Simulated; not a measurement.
# Mg10Ge4, PBE: a self-consistent calculation at fixed positions

Program: an electronic-structure code (development build), plane waves with its own PAW datasets. The cell is a known structure type with other elements put in, then strained and with its atoms displaced. It was generated, and needn't be a real material.

## Input

Lengths are in Å, energies in eV and positions fractional. Keys for the starting density, mixing and convergence are left out.

```yaml
crystal:
  lattice:
    - [-0.011057, -0.001011, 5.990009]
    - [6.792885, -3.494211, 2.983005]
    - [6.79874, 3.484048, -3.008182]
  atoms:
    - { symbol: Mg, position: [0.229137, 0.288749, 0.233052] }
    - { symbol: Mg, position: [0.286125, 0.703743, 0.713246] }
    - { symbol: Mg, position: [0.713782, 0.754319, 0.732269] }
    - { symbol: Mg, position: [0.716932, 0.247443, 0.271916] }
    - { symbol: Mg, position: [0.242714, 0.516206, 0.448873] }
    - { symbol: Mg, position: [0.765276, 0.533419, 0.514181] }
    - { symbol: Ge, position: [0.731, 0.390916, 0.90824] }
    - { symbol: Ge, position: [0.201964, 0.684401, 0.117584] }
    - { symbol: Ge, position: [0.695927, 0.868678, 0.342873] }
    - { symbol: Ge, position: [0.263551, 0.131736, 0.624382] }
    - { symbol: Mg, position: [0.169348, 0.9112, 0.215978] }
    - { symbol: Mg, position: [0.81499, 0.085281, 0.755979] }
    - { symbol: Mg, position: [0.350899, 0.245455, 0.917502] }
    - { symbol: Mg, position: [0.683586, 0.729105, 0.098697] }
kpoints:
  mp_grid: { grid: [4, 3, 3], shift: [0.0, 0.0, 0.0] }
magnetization:
  spin_polarized: false
scf:
  occupations: { method: fermi_dirac }
  lower_state_search: "off"
hamiltonian:
  pseudopotentials: { kind: paw }
  xc: pbe
basis:
  ecutwfc: 420
```

## Result

- Free energy: -36416.8796 eV per cell, -2601.2057 eV per atom (its zero depends on the PAW datasets)
- Energy extrapolated to zero smearing: -36416.7851 eV per cell
- Valence electrons: 156
- k-points at the start of the run: 19
- Spin: not polarised

Electrons near each atom are the smooth valence density's integral over a sphere (radii in Å: Mg 1.40, Ge 1.40). The spheres may overlap, only waves up to 11 Å⁻¹ are summed, and the values aren't ionic charges.

| Atom | Electrons |
|---|---|
| Mg 1 | 8.96 |
| Mg 2 | 9.08 |
| Mg 3 | 8.97 |
| Mg 4 | 8.89 |
| Mg 5 | 9.14 |
| Mg 6 | 9.13 |
| Ge 7 | 13.05 |
| Ge 8 | 13.12 |
| Ge 9 | 13.03 |
| Ge 10 | 12.86 |
| Mg 11 | 9.15 |
| Mg 12 | 8.90 |
| Mg 13 | 8.89 |
| Mg 14 | 8.96 |

Long-wave Fourier components of the smooth valence density, as its integral over the cell times exp(-iG·r), in electrons:

| h k l | d, Å | Re | Im |
|---|---|---|---|
| 0 1 1 | 6.796 | 6.68 | -1.98 |
| 0 1 0 | 6.211 | -5.41 | 6.37 |
| 0 0 1 | 6.203 | 0.57 | -6.08 |
| 1 0 -1 | 5.489 | 5.46 | 6.50 |
| 1 1 0 | 5.474 | -4.96 | 0.32 |
| 1 1 -1 | 4.546 | 3.25 | 0.02 |
| 1 0 0 | 4.544 | -7.02 | 0.91 |
| 0 2 1 | 3.802 | -0.99 | 16.1 |
| 0 1 2 | 3.797 | -7.55 | -10.5 |
| 1 -1 -1 | 3.784 | -13.6 | -15.4 |
| 1 0 -2 | 3.781 | 27.5 | 7.09 |
| 1 2 0 | 3.775 | -11.0 | 3.02 |
| 1 1 1 | 3.771 | 25.5 | 2.35 |
| 1 -1 -2 | 3.620 | 8.15 | -15.7 |

This state isn't known to be the ground state.
